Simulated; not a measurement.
# Cu6S4Mn2, r2SCAN: a self-consistent calculation at fixed positions

Program: an electronic-structure code (development build), plane waves with its own PAW datasets. The cell is a known structure type with other elements put in, then strained and with its atoms displaced. It was generated, and needn't be a real material.

## Input

Lengths are in Å, energies in eV and positions fractional. Keys for the starting density, mixing and convergence are left out.

```yaml
crystal:
  lattice:
    - [0.025925, 3.679763, 0.005528]
    - [6.879952, -1.791354, 0.068702]
    - [2.97195, 0.010922, -6.912174]
  atoms:
    - { symbol: Cu, position: [0.066812, 0.119587, 0.610935] }
    - { symbol: Cu, position: [0.926675, 0.875995, 0.409557] }
    - { symbol: S, position: [0.200431, 0.381652, 0.335806] }
    - { symbol: S, position: [0.796694, 0.608837, 0.701524] }
    - { symbol: Cu, position: [0.662444, 0.383461, 0.562115] }
    - { symbol: Cu, position: [0.301546, 0.612438, 0.421745] }
    - { symbol: Mn, position: [0.149454, 0.279901, 0.948834] }
    - { symbol: Mn, position: [0.868507, 0.715535, 0.046518] }
    - { symbol: Cu, position: [0.602945, 0.207182, 0.3404] }
    - { symbol: Cu, position: [0.403563, 0.80247, 0.643488] }
    - { symbol: S, position: [0.531759, 0.049219, 0.759806] }
    - { symbol: S, position: [0.479238, 0.949101, 0.26234] }
kpoints:
  mp_grid: { grid: [5, 3, 3], shift: [0.5, 0.0, 0.0] }
magnetization:
  spin_polarized: false
scf:
  occupations: { method: fermi_dirac }
  lower_state_search: "off"
hamiltonian:
  pseudopotentials: { kind: paw }
  xc: r2scan
basis:
  ecutwfc: 500
```

## Result

- Free energy: -51208.7101 eV per cell, -4267.3925 eV per atom (its zero depends on the PAW datasets)
- Energy extrapolated to zero smearing: -51208.6602 eV per cell
- Valence electrons: 168
- k-points at the start of the run: 23
- Spin: not polarised

Electrons near each atom are the smooth valence density's integral over a sphere (radii in Å: Cu 1.40, S 1.32, Mn 1.40). The spheres may overlap, only waves up to 11 Å⁻¹ are summed, and the values aren't ionic charges.

| Atom | Electrons |
|---|---|
| Cu 1 | 19.47 |
| Cu 2 | 19.44 |
| S 3 | 6.08 |
| S 4 | 5.66 |
| Cu 5 | 19.25 |
| Cu 6 | 19.51 |
| Mn 7 | 13.75 |
| Mn 8 | 13.74 |
| Cu 9 | 19.32 |
| Cu 10 | 19.22 |
| S 11 | 5.81 |
| S 12 | 5.95 |

Long-wave Fourier components of the smooth valence density, as its integral over the cell times exp(-iG·r), in electrons:

| h k l | d, Å | Re | Im |
|---|---|---|---|
| 0 0 1 | 6.943 | -59.9 | 0.07 |
| 0 1 0 | 6.360 | 5.86 | -0.56 |
| 0 1 1 | 5.975 | -2.74 | 1.91 |
| 0 1 -1 | 3.986 | -6.76 | -3.73 |
| 0 1 2 | 3.707 | -10.1 | -0.26 |
| 1 0 0 | 3.548 | -0.47 | -0.96 |
| 1 -1 0 | 3.521 | 6.25 | -1.72 |
| 0 0 2 | 3.471 | 26.4 | 2.23 |
| 0 2 1 | 3.436 | -12.0 | -3.43 |
| 1 0 1 | 3.303 | 25.5 | 1.45 |
| 1 -1 -1 | 3.289 | 18.0 | -4.83 |
| 0 2 0 | 3.180 | -33.7 | 1.19 |
| 1 0 -1 | 3.033 | 6.22 | -1.04 |
| 1 -1 1 | 3.010 | 2.39 | 3.45 |

This state isn't known to be the ground state.
